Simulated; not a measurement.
# Cl3TlCs, PBE: a self-consistent calculation at fixed positions

Program: an electronic-structure code (development build), plane waves with its own PAW datasets. The cell is a known structure type with other elements put in, at an estimated volume. It was generated, and needn't be a real material.

## Input

Lengths are in Å, energies in eV and positions fractional. Keys for the starting density, mixing and convergence are left out.

```yaml
crystal:
  lattice:
    - [5.64916, 0.0, 0.0]
    - [0.0, 5.64916, 0.0]
    - [0.0, 0.0, 5.64916]
  atoms:
    - { symbol: Cl, position: [0.0, 0.5, 0.5] }
    - { symbol: Cl, position: [0.5, 0.0, 0.5] }
    - { symbol: Cl, position: [0.5, 0.5, 0.0] }
    - { symbol: Tl, position: [0.5, 0.5, 0.5] }
    - { symbol: Cs, position: [0.0, 0.0, 0.0] }
kpoints:
  mp_grid: { grid: [3, 3, 3], shift: [0.0, 0.0, 0.0] }
magnetization:
  spin_polarized: false
scf:
  occupations: { method: fermi_dirac }
  lower_state_search: "off"
hamiltonian:
  pseudopotentials: { kind: paw }
  xc: pbe
basis:
  ecutwfc: 420
```

## Result

- Free energy: -20359.8331 eV per cell, -4071.9666 eV per atom (its zero depends on the PAW datasets)
- Energy extrapolated to zero smearing: -20359.8017 eV per cell
- Valence electrons: 43
- k-points at the start of the run: 4
- Spin: not polarised

Electrons near each atom are the smooth valence density's integral over a sphere (radii in Å: Cl 1.28, Tl 1.40, Cs 1.40). The spheres may overlap, only waves up to 11 Å⁻¹ are summed, and the values aren't ionic charges.

| Atom | Electrons |
|---|---|
| Cl 1 | 6.16 |
| Cl 2 | 6.16 |
| Cl 3 | 6.16 |
| Tl 4 | 11.10 |
| Cs 5 | 6.67 |

Long-wave Fourier components of the smooth valence density, as the integral over the cell of the density times exp(-iG·r), in electrons:

| h k l | d, Å | Re | Im |
|---|---|---|---|
| 0 0 1 | 5.649 | -10.0 | 0.00 |
| 0 1 0 | 5.649 | -10.0 | 0.00 |
| 1 0 0 | 5.649 | -10.0 | 0.00 |
| 0 1 1 | 3.995 | 8.53 | 0.00 |
| 0 1 -1 | 3.995 | 8.53 | 0.00 |
| 1 0 1 | 3.995 | 8.53 | 0.00 |
| 1 0 -1 | 3.995 | 8.53 | 0.00 |
| 1 1 0 | 3.995 | 8.53 | 0.00 |
| 1 -1 0 | 3.995 | 8.53 | 0.00 |
| 1 1 1 | 3.261 | 7.82 | 0.00 |
| 1 1 -1 | 3.261 | 7.82 | 0.00 |
| 1 -1 1 | 3.261 | 7.82 | 0.00 |
| 1 -1 -1 | 3.261 | 7.82 | 0.00 |
| 0 0 2 | 2.825 | 18.7 | 0.00 |

This state isn't known to be the ground state.
